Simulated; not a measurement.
# Os4Ga8, PBE: a self-consistent calculation at fixed positions

Program: an electronic-structure code (development build), plane waves with its own PAW datasets. The cell is strained, with displaced atoms. It was generated, and needn't be a real material.

## Input

Lengths are in Å, energies in eV and positions fractional. Keys for the starting density, mixing and convergence are left out.

```yaml
crystal:
  lattice:
    - [-0.0194, -2.345109, 4.535566]
    - [4.176297, -2.46885, -0.085335]
    - [4.108111, 4.976608, 4.672481]
  atoms:
    - { symbol: Os, position: [0.034807, 0.94958, 0.001027] }
    - { symbol: Os, position: [0.517728, 0.50687, 0.47816] }
    - { symbol: Os, position: [0.660934, 0.591227, 0.88309] }
    - { symbol: Os, position: [0.103652, 0.095864, 0.36415] }
    - { symbol: Ga, position: [0.294254, 0.98022, 0.676682] }
    - { symbol: Ga, position: [0.822972, 0.497811, 0.160284] }
    - { symbol: Ga, position: [0.108847, 0.509739, 0.837903] }
    - { symbol: Ga, position: [0.655797, 0.934305, 0.326809] }
    - { symbol: Ga, position: [0.30297, 0.608036, 0.214572] }
    - { symbol: Ga, position: [0.757951, 0.17831, 0.718879] }
    - { symbol: Ga, position: [0.971574, 0.615465, 0.554702] }
    - { symbol: Ga, position: [0.46981, 0.154669, 0.030019] }
kpoints:
  mp_grid: { grid: [4, 4, 3], shift: [0.0, 0.0, 0.5] }
magnetization:
  spin_polarized: false
scf:
  occupations: { method: fermi_dirac }
  lower_state_search: "off"
hamiltonian:
  pseudopotentials: { kind: paw }
  xc: pbe
basis:
  ecutwfc: 420
```

## Result

- Free energy: -75800.7680 eV per cell, -6316.7307 eV per atom (its zero depends on the PAW datasets)
- Energy extrapolated to zero smearing: -75800.7479 eV per cell
- Valence electrons: 168
- k-points at the start of the run: 26
- Spin: not polarised

Electrons near each atom are the smooth valence density's integral over a sphere (radii in Å: Os 1.40, Ga 1.40). The spheres may overlap, only waves up to 11 Å⁻¹ are summed, and the values aren't ionic charges.

| Atom | Electrons |
|---|---|
| Os 1 | 14.77 |
| Os 2 | 14.83 |
| Os 3 | 15.07 |
| Os 4 | 14.64 |
| Ga 5 | 12.07 |
| Ga 6 | 12.43 |
| Ga 7 | 12.66 |
| Ga 8 | 12.32 |
| Ga 9 | 12.34 |
| Ga 10 | 12.28 |
| Ga 11 | 12.23 |
| Ga 12 | 12.22 |

Long-wave Fourier components of the smooth valence density, as its integral over the cell times exp(-iG·r), in electrons:

| h k l | d, Å | Re | Im |
|---|---|---|---|
| 0 0 1 | 7.731 | 4.01 | -1.28 |
| 1 0 0 | 4.872 | 4.41 | 3.72 |
| 0 1 0 | 4.728 | -7.60 | 5.72 |
| 1 0 1 | 4.587 | -0.18 | 7.69 |
| 0 1 1 | 4.164 | 3.83 | -4.75 |
| 0 1 -1 | 3.914 | -5.18 | 0.79 |
| 0 0 2 | 3.865 | -0.55 | 6.93 |
| 1 1 0 | 3.780 | 5.46 | -7.38 |
| 1 0 -1 | 3.774 | 4.12 | -3.24 |
| 1 1 1 | 3.738 | -2.16 | 3.03 |
| 1 0 2 | 3.403 | -4.52 | -1.47 |
| 1 1 -1 | 3.133 | -2.71 | 5.26 |
| 1 -1 0 | 3.104 | -2.11 | -15.0 |
| 0 1 2 | 3.100 | -4.16 | 2.61 |

This state isn't known to be the ground state.
